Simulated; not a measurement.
# SiCaO4Hf2, a composed functional: a self-consistent calculation at fixed positions

Program: an electronic-structure code (development build), plane waves with its own PAW datasets. The cell is a known structure type with other elements put in, at an estimated volume. It was generated, and needn't be a real material.

## Input

Lengths are in Å, energies in eV and positions fractional. Keys for the starting density, mixing and convergence are left out.

```yaml
crystal:
  lattice:
    - [-2.633028, 2.633028, 3.383757]
    - [2.633028, -2.633028, 3.383757]
    - [2.633028, 2.633028, -3.383757]
  atoms:
    - { symbol: Si, position: [0.0, 0.0, 0.0] }
    - { symbol: Ca, position: [0.5, 0.5, 0.0] }
    - { symbol: O, position: [0.331, 0.331, 0.378] }
    - { symbol: O, position: [0.669, 0.047, 0.0] }
    - { symbol: O, position: [0.953, 0.953, 0.622] }
    - { symbol: O, position: [0.047, 0.669, 0.0] }
    - { symbol: Hf, position: [0.75, 0.25, 0.5] }
    - { symbol: Hf, position: [0.25, 0.75, 0.5] }
kpoints:
  mp_grid: { grid: [4, 4, 5], shift: [0.5, 0.5, 0.5] }
magnetization:
  spin_polarized: false
scf:
  occupations: { method: fermi_dirac, width: 0.024 }
  lower_state_search: "off"
hamiltonian:
  pseudopotentials: { kind: paw }
  xc: { exchange: rpw86, correlation: lyp }
basis:
  ecutwfc: 420
```

## Result

- Free energy: -36343.9236 eV per cell, -4542.9905 eV per atom (its zero depends on the PAW datasets)
- Energy extrapolated to zero smearing: -36343.9199 eV per cell
- Valence electrons: 90
- k-points at the start of the run: 26
- Spin: not polarised

Electrons near each atom are the smooth valence density's integral over a sphere (radii in Å: Si 1.40, Ca 1.40, O 0.95, Hf 1.40). The spheres may overlap, only waves up to 11 Å⁻¹ are summed, and the values aren't ionic charges.

| Atom | Electrons |
|---|---|
| Si 1 | 6.20 |
| Ca 2 | 8.87 |
| O 3 | 5.94 |
| O 4 | 5.94 |
| O 5 | 5.94 |
| O 6 | 5.94 |
| Hf 7 | 24.67 |
| Hf 8 | 24.67 |

Long-wave Fourier components of the smooth valence density, as its integral over the cell times exp(-iG·r), in electrons:

| h k l | d, Å | Re | Im |
|---|---|---|---|
| 0 1 0 | 4.156 | -0.47 | 0.00 |
| 0 1 -1 | 4.156 | -0.47 | 0.00 |
| 1 0 0 | 4.156 | -0.47 | 0.00 |
| 1 0 -1 | 4.156 | -0.47 | 0.00 |
| 0 0 1 | 3.724 | -28.6 | 0.00 |
| 1 -1 0 | 3.724 | -28.6 | 0.00 |
| 1 1 -1 | 3.384 | -33.5 | 0.00 |
| 1 -1 1 | 2.633 | 25.8 | 0.00 |
| 1 -1 -1 | 2.633 | 25.8 | 0.00 |
| 0 2 -1 | 2.504 | 35.2 | -13.2 |
| 1 1 0 | 2.504 | 35.2 | 13.2 |
| 1 1 -2 | 2.504 | 35.2 | 13.2 |
| 2 0 -1 | 2.504 | 35.2 | -13.2 |
| 0 1 1 | 2.224 | -6.22 | 7.13 |

This state isn't known to be the ground state.
